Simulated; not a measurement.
# BaS2Ti2, PBE +U: a self-consistent calculation at fixed positions

Program: an electronic-structure code (development build), plane waves with its own PAW datasets. The cell is a known structure type with other elements put in, at an estimated volume. It was generated, and needn't be a real material.

## Input

Lengths are in Å, energies in eV and positions fractional. Keys for the starting density, mixing and convergence are left out.

```yaml
crystal:
  lattice:
    - [0.0, 3.925265, 0.0]
    - [3.925265, 0.0, 0.0]
    - [1.962633, 1.962633, -6.405518]
  atoms:
    - { symbol: Ba, position: [0.0, 0.0, 0.0] }
    - { symbol: S, position: [0.3614, 0.3614, 0.2772] }
    - { symbol: S, position: [0.6386, 0.6386, 0.7228] }
    - { symbol: Ti, position: [0.75, 0.25, 0.5], spin: 1, spin_axis: [0.2272, 0.63128, -0.74153] }
    - { symbol: Ti, position: [0.25, 0.75, 0.5], spin: 1, spin_axis: [-0.28562, 0.22235, 0.93219] }
kpoints:
  mp_grid: { grid: [5, 5, 3], shift: [0.5, 0.5, 0.5] }
magnetization:
  noncollinear: true
  spin_orbit: false
scf:
  occupations: { method: cold, width: 0.2051 }
hamiltonian:
  pseudopotentials: { kind: paw }
  xc: pbe
  hubbard:
    projectors: all-electron-ortho-atomic
    sites: [{ species: Ti, l: d, u_eff: 4.88 }]
basis:
  ecutwfc: 420
```

## Result

- Free energy: -12750.8052 eV per cell, -2550.1610 eV per atom (its zero depends on the PAW datasets)
- Energy extrapolated to zero smearing: -12750.8042 eV per cell
- Valence electrons: 46
- k-points at the start of the run: 75
- Spin: spinor wavefunctions
- Total spin moment of the cell: about (0.0, 0.2, 0.1) μB

Electrons near each atom are the smooth valence density's integral over a sphere (radii in Å: Ba 1.40, S 1.32, Ti 1.40). The spheres may overlap, only waves up to 11 Å⁻¹ are summed, and the values aren't ionic charges. The spin moments are the program's own, under a smooth weight round each atom that overlaps its neighbours', so an atom can show some of a neighbour's spin and they needn't add up to the total.

| Atom | Electrons | Spin moment (x, y, z), μB |
|---|---|---|
| Ba 1 | 7.43 | 0.00, 0.02, 0.00 |
| S 2 | 5.64 | 0.00, 0.00, 0.00 |
| S 3 | 5.64 | 0.00, 0.00, 0.00 |
| Ti 4 | 11.27 | 0.36, 0.34, -1.18 |
| Ti 5 | 11.27 | -0.37, -0.24, 1.20 |

Eigenvalues of the Hubbard occupation matrices (spin and orbital together):

- Ti 4 3d: 0.08 0.13 0.15 0.15 0.16 0.18 0.24 0.24 0.89 0.91
- Ti 5 3d: 0.08 0.13 0.15 0.15 0.16 0.18 0.24 0.24 0.89 0.91

Long-wave Fourier components of the smooth valence density, as its integral over the cell times exp(-iG·r), in electrons:

| h k l | d, Å | Re | Im |
|---|---|---|---|
| 0 0 1 | 6.405 | -15.2 | 0.00 |
| 0 1 1 | 3.753 | 0.18 | 0.00 |
| 1 0 1 | 3.753 | 0.18 | 0.00 |
| 0 1 0 | 3.753 | 0.18 | 0.00 |
| 1 0 0 | 3.753 | 0.18 | 0.00 |
| 0 0 2 | 3.203 | 13.7 | 0.00 |
| 0 1 2 | 2.890 | 7.44 | 0.00 |
| 1 0 2 | 2.890 | 7.44 | 0.00 |
| 0 1 -1 | 2.890 | 7.44 | 0.00 |
| 1 0 -1 | 2.890 | 7.44 | 0.00 |
| 1 -1 0 | 2.776 | -6.20 | 0.00 |
| 1 1 1 | 2.776 | -6.20 | 0.00 |
| 1 1 2 | 2.547 | 14.6 | 0.00 |
| 1 -1 1 | 2.547 | 14.6 | 0.00 |

This state isn't known to be the ground state.
